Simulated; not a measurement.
# H2O2CdC2, a composed functional: a self-consistent calculation at fixed positions

Program: an electronic-structure code (development build), plane waves with its own PAW datasets. The cell is a known structure type with other elements put in, at an estimated volume. It was generated, and needn't be a real material.

## Input

Lengths are in Å, energies in eV and positions fractional. Keys for the starting density, mixing and convergence are left out.

```yaml
crystal:
  lattice:
    - [2.804715, 0.0, 0.0]
    - [-1.402352, 2.428954, 0.0]
    - [0.0, 0.0, 29.493199]
  atoms:
    - { symbol: H, position: [0.66667, 0.33333, 0.38552] }
    - { symbol: O, position: [0.66667, 0.33333, 0.41882] }
    - { symbol: Cd, position: [0.0, 0.0, 0.45953] }
    - { symbol: O, position: [0.33333, 0.66667, 0.49966] }
    - { symbol: H, position: [0.33333, 0.66667, 0.53303] }
    - { symbol: C, position: [0.0, 0.0, 0.61502] }
    - { symbol: C, position: [0.66667, 0.33333, 0.61502] }
kpoints:
  mp_grid: { grid: [5, 5, 1], shift: [0, 0, 0] }
magnetization:
  spin_polarized: false
scf:
  occupations: { method: fermi_dirac }
hamiltonian:
  pseudopotentials: { kind: paw }
  xc:
    exchange: pbe
    correlation: pbe
    exx: [{ coeff: 0.206, omega: 1.091 }, { coeff: 0.087 }]
basis:
  ecutwfc: 420
```

## Result

The hybrid ran on the mesh above. Its free energy and density were then corrected to a 7×7×1 mesh, by adding the change that a PBE run showed between the two meshes.

- Free energy: -9919.0318 eV per cell, -1417.0045 eV per atom (its zero depends on the PAW datasets)
- Valence electrons: 42
- k-points at the start of the run: 5
- Spin: not polarised

Electrons near each atom are the smooth valence density's integral over a sphere (radii in Å: H 0.66, O 0.95, Cd 1.40, C 1.06). The spheres may overlap, only waves up to 11 Å⁻¹ are summed, and the values aren't ionic charges.

| Atom | Electrons |
|---|---|
| H 1 | 1.02 |
| O 2 | 6.03 |
| Cd 3 | 19.98 |
| O 4 | 6.05 |
| H 5 | 1.01 |
| C 6 | 3.90 |
| C 7 | 3.91 |

Long-wave Fourier components of the smooth valence density, as its integral over the cell times exp(-iG·r), in electrons:

| h k l | d, Å | Re | Im |
|---|---|---|---|
| 0 0 1 | 29.493 | -38.1 | -3.12 |
| 0 0 2 | 14.747 | 28.2 | 7.48 |
| 0 0 3 | 9.831 | -16.0 | -13.2 |
| 0 0 4 | 7.373 | 5.69 | 18.8 |
| 0 0 5 | 5.899 | 0.18 | -22.2 |
| 0 0 6 | 4.915 | -1.62 | 21.9 |
| 0 0 7 | 4.213 | 0.57 | -17.6 |
| 0 0 8 | 3.687 | 0.53 | 11.0 |
| 0 0 9 | 3.277 | -0.09 | -4.43 |
| 0 0 10 | 2.949 | -2.01 | -0.18 |
| 0 0 11 | 2.681 | 4.74 | 2.04 |
| 0 0 12 | 2.458 | -6.76 | -1.75 |
| 0 1 0 | 2.429 | 8.11 | -1.48 |
| 1 0 0 | 2.429 | 8.11 | 1.48 |

This state isn't known to be the ground state.
